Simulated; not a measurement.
# Cu2Co4Se8, a composed functional: a self-consistent calculation at fixed positions

Program: an electronic-structure code (development build), plane waves with its own PAW datasets. The cell is a known structure type with other elements put in, at an estimated volume. It was generated, and needn't be a real material.

## Input

Lengths are in Å, energies in eV and positions fractional. Keys for the starting density, mixing and convergence are left out.

```yaml
crystal:
  lattice:
    - [0.0, 5.055381, 5.055381]
    - [5.055381, 0.0, 5.055381]
    - [5.055381, 5.055381, 0.0]
  atoms:
    - { symbol: Cu, position: [0.125, 0.125, 0.125] }
    - { symbol: Cu, position: [0.875, 0.875, 0.875] }
    - { symbol: Co, position: [0.5, 0.5, 0.5] }
    - { symbol: Co, position: [0.0, 0.5, 0.5] }
    - { symbol: Co, position: [0.5, 0.5, 0.0] }
    - { symbol: Co, position: [0.5, 0.0, 0.5] }
    - { symbol: Se, position: [0.263, 0.263, 0.263] }
    - { symbol: Se, position: [0.289, 0.737, 0.737] }
    - { symbol: Se, position: [0.263, 0.263, 0.711] }
    - { symbol: Se, position: [0.737, 0.289, 0.737] }
    - { symbol: Se, position: [0.711, 0.263, 0.263] }
    - { symbol: Se, position: [0.737, 0.737, 0.737] }
    - { symbol: Se, position: [0.263, 0.711, 0.263] }
    - { symbol: Se, position: [0.737, 0.737, 0.289] }
kpoints:
  mp_grid: { grid: [3, 3, 3], shift: [0.0, 0.0, 0.0] }
magnetization:
  spin_polarized: false
scf:
  occupations: { method: fermi_dirac, width: 0.1065 }
  lower_state_search: "off"
hamiltonian:
  pseudopotentials: { kind: paw }
  xc: { exchange: r2scan, correlation: pbesol }
basis:
  ecutwfc: 500
```

## Result

- Free energy: -77693.1640 eV per cell, -5549.5117 eV per atom (its zero depends on the PAW datasets)
- Energy extrapolated to zero smearing: -77693.0646 eV per cell
- Valence electrons: 234
- k-points at the start of the run: 4
- Spin: not polarised

Electrons near each atom are the smooth valence density's integral over a sphere (radii in Å: Cu 1.40, Co 1.39, Se 1.40). The spheres may overlap, only waves up to 11 Å⁻¹ are summed, and the values aren't ionic charges.

| Atom | Electrons |
|---|---|
| Cu 1 | 18.58 |
| Cu 2 | 18.58 |
| Co 3 | 16.90 |
| Co 4 | 16.90 |
| Co 5 | 16.90 |
| Co 6 | 16.90 |
| Se 7 | 15.18 |
| Se 8 | 15.18 |
| Se 9 | 15.18 |
| Se 10 | 15.18 |
| Se 11 | 15.18 |
| Se 12 | 15.18 |
| Se 13 | 15.18 |
| Se 14 | 15.18 |

Long-wave Fourier components of the smooth valence density, as its integral over the cell times exp(-iG·r), in electrons:

| h k l | d, Å | Re | Im |
|---|---|---|---|
| 0 0 1 | 5.838 | -20.1 | 0.00 |
| 0 1 0 | 5.838 | -20.1 | 0.00 |
| 1 0 0 | 5.838 | -20.1 | 0.00 |
| 1 1 1 | 5.838 | 20.1 | 0.00 |
| 0 1 -1 | 3.575 | 33.7 | 0.00 |
| 1 0 -1 | 3.575 | 33.7 | 0.00 |
| 1 1 2 | 3.575 | -33.7 | 0.00 |
| 1 2 1 | 3.575 | -33.7 | 0.00 |
| 1 -1 0 | 3.575 | 33.7 | 0.00 |
| 2 1 1 | 3.575 | -33.7 | 0.00 |
| 0 1 2 | 3.049 | -42.4 | 0.00 |
| 0 2 1 | 3.049 | -42.4 | 0.00 |
| 1 0 2 | 3.049 | -42.4 | 0.00 |
| 1 1 -1 | 3.049 | 42.4 | 0.00 |

This state isn't known to be the ground state.
